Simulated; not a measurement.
# YRh3B, a composed functional: a self-consistent calculation at fixed positions

Program: an electronic-structure code (development build), plane waves with its own PAW datasets. The cell is strained, with displaced atoms. It was generated, and needn't be a real material.

## Input

Lengths are in Å, energies in eV and positions fractional. Keys for the starting density, mixing and convergence are left out.

```yaml
crystal:
  lattice:
    - [4.077817, -0.000343, -0.006662]
    - [-0.000343, 4.08654, 0.013883]
    - [-0.006662, 0.013883, 4.075581]
  atoms:
    - { symbol: "Y", position: [0.991845, 0.006047, 0.997964] }
    - { symbol: Rh, position: [0.991421, 0.485063, 0.501966] }
    - { symbol: Rh, position: [0.516339, 0.967105, 0.506675] }
    - { symbol: Rh, position: [0.524644, 0.483395, 0.998514] }
    - { symbol: B, position: [0.504416, 0.51278, 0.48923] }
kpoints:
  mp_grid: { grid: [3, 3, 3], shift: [0, 0, 0] }
magnetization:
  spin_polarized: false
scf:
  occupations: { method: fermi_dirac }
hamiltonian:
  pseudopotentials: { kind: paw }
  xc: { preset: r2scan0, exx: 0.169 }
basis:
  ecutwfc: 500
```

## Result

The hybrid ran on the mesh above. Its free energy and density were then corrected to a 5×5×5 mesh, by adding the change that an r2SCAN run showed between the two meshes.

- Free energy: -23262.6232 eV per cell, -4652.5246 eV per atom (its zero depends on the PAW datasets)
- Valence electrons: 65
- k-points at the start of the run: 14
- Spin: not polarised

Electrons near each atom are the smooth valence density's integral over a sphere (radii in Å: Y 1.40, Rh 1.40, B 1.15). The spheres may overlap, only waves up to 11 Å⁻¹ are summed, and the values aren't ionic charges.

| Atom | Electrons |
|---|---|
| Y 1 | 9.06 |
| Rh 2 | 16.73 |
| Rh 3 | 16.77 |
| Rh 4 | 16.73 |
| B 5 | 3.83 |

Long-wave Fourier components of the smooth valence density, as its integral over the cell times exp(-iG·r), in electrons:

| h k l | d, Å | Re | Im |
|---|---|---|---|
| 0 1 0 | 4.087 | -8.17 | 0.00 |
| 1 0 0 | 4.078 | -7.80 | 4.52 |
| 0 0 1 | 4.075 | -7.98 | 0.79 |
| 0 1 1 | 2.896 | -3.98 | -2.22 |
| 1 0 -1 | 2.887 | -4.02 | 0.44 |
| 1 -1 0 | 2.887 | -4.02 | 1.48 |
| 1 1 0 | 2.886 | -4.00 | -3.26 |
| 1 0 1 | 2.878 | -4.16 | -0.04 |
| 0 1 -1 | 2.876 | -3.86 | -2.94 |
| 1 -1 -1 | 2.364 | 27.5 | -4.40 |
| 1 1 1 | 2.358 | 27.9 | 1.49 |
| 1 1 -1 | 2.353 | 27.7 | 2.26 |
| 1 -1 1 | 2.348 | 27.1 | -5.12 |
| 0 2 0 | 2.043 | 23.2 | 5.16 |

This state isn't known to be the ground state.
